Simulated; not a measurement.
# H4Rb2N2, a composed functional: a self-consistent calculation at fixed positions

Program: an electronic-structure code (development build), plane waves with its own PAW datasets. The cell is a known structure type with other elements put in, then strained and with its atoms displaced. It was generated, and needn't be a real material.

## Input

Lengths are in Å, energies in eV and positions fractional. Keys for the starting density, mixing and convergence are left out.

```yaml
crystal:
  lattice:
    - [4.894392, -0.089084, -0.083556]
    - [-0.075836, 4.016587, 0.004017]
    - [-0.783961, 0.018586, 6.327489]
  atoms:
    - { symbol: H, position: [0.312526, 0.042645, 0.88257] }
    - { symbol: H, position: [0.707347, 0.54689, 0.123979] }
    - { symbol: H, position: [0.710298, 0.966947, 0.114831] }
    - { symbol: H, position: [0.303435, 0.43964, 0.874666] }
    - { symbol: Rb, position: [0.219235, 0.233631, 0.283384] }
    - { symbol: Rb, position: [0.76091, 0.735525, 0.704416] }
    - { symbol: "N", position: [0.273772, 0.229179, 0.765658] }
    - { symbol: "N", position: [0.702006, 0.747967, 0.199032] }
kpoints:
  mp_grid: { grid: [3, 3, 2], shift: [0, 0, 0] }
magnetization:
  spin_polarized: false
scf:
  occupations: { method: fermi_dirac }
hamiltonian:
  pseudopotentials: { kind: paw }
  xc:
    exchange: hjs_pbesol
    correlation: pbesol
    exx: { coeff: 0.263, omega: 0.226 }
basis:
  ecutwfc: 420
```

## Result

The hybrid ran on the mesh above. Its free energy and density were then corrected to a 4×5×3 mesh, by adding the change that a PBEsol run showed between the two meshes.

- Free energy: -7294.4009 eV per cell, -911.8001 eV per atom (its zero depends on the PAW datasets)
- Valence electrons: 32
- k-points at the start of the run: 10
- Spin: not polarised

Electrons near each atom are the smooth valence density's integral over a sphere (radii in Å: H 0.66, Rb 1.40, N 1.02). The spheres may overlap, only waves up to 11 Å⁻¹ are summed, and the values aren't ionic charges.

| Atom | Electrons |
|---|---|
| H 1 | 0.91 |
| H 2 | 1.12 |
| H 3 | 0.95 |
| H 4 | 0.86 |
| Rb 5 | 7.46 |
| Rb 6 | 7.46 |
| N 7 | 5.07 |
| N 8 | 5.26 |

Long-wave Fourier components of the smooth valence density, as its integral over the cell times exp(-iG·r), in electrons:

| h k l | d, Å | Re | Im |
|---|---|---|---|
| 0 0 1 | 6.313 | 0.86 | 0.13 |
| 1 0 0 | 4.845 | -1.31 | 0.00 |
| 1 0 -1 | 4.132 | -0.48 | 0.66 |
| 0 1 0 | 4.014 | 0.63 | 0.03 |
| 1 0 1 | 3.607 | -1.83 | 0.25 |
| 0 1 1 | 3.389 | -0.84 | 0.14 |
| 0 1 -1 | 3.386 | 1.08 | 0.79 |
| 0 0 2 | 3.157 | -14.4 | -2.06 |
| 1 -1 0 | 3.148 | 16.7 | -0.30 |
| 1 1 0 | 3.037 | -16.1 | -2.36 |
| 1 -1 -1 | 2.926 | -3.22 | 0.30 |
| 1 1 -1 | 2.835 | 2.34 | 0.37 |
| 1 0 -2 | 2.832 | -7.78 | 0.33 |
| 1 -1 1 | 2.720 | 2.61 | 0.30 |

This state isn't known to be the ground state.
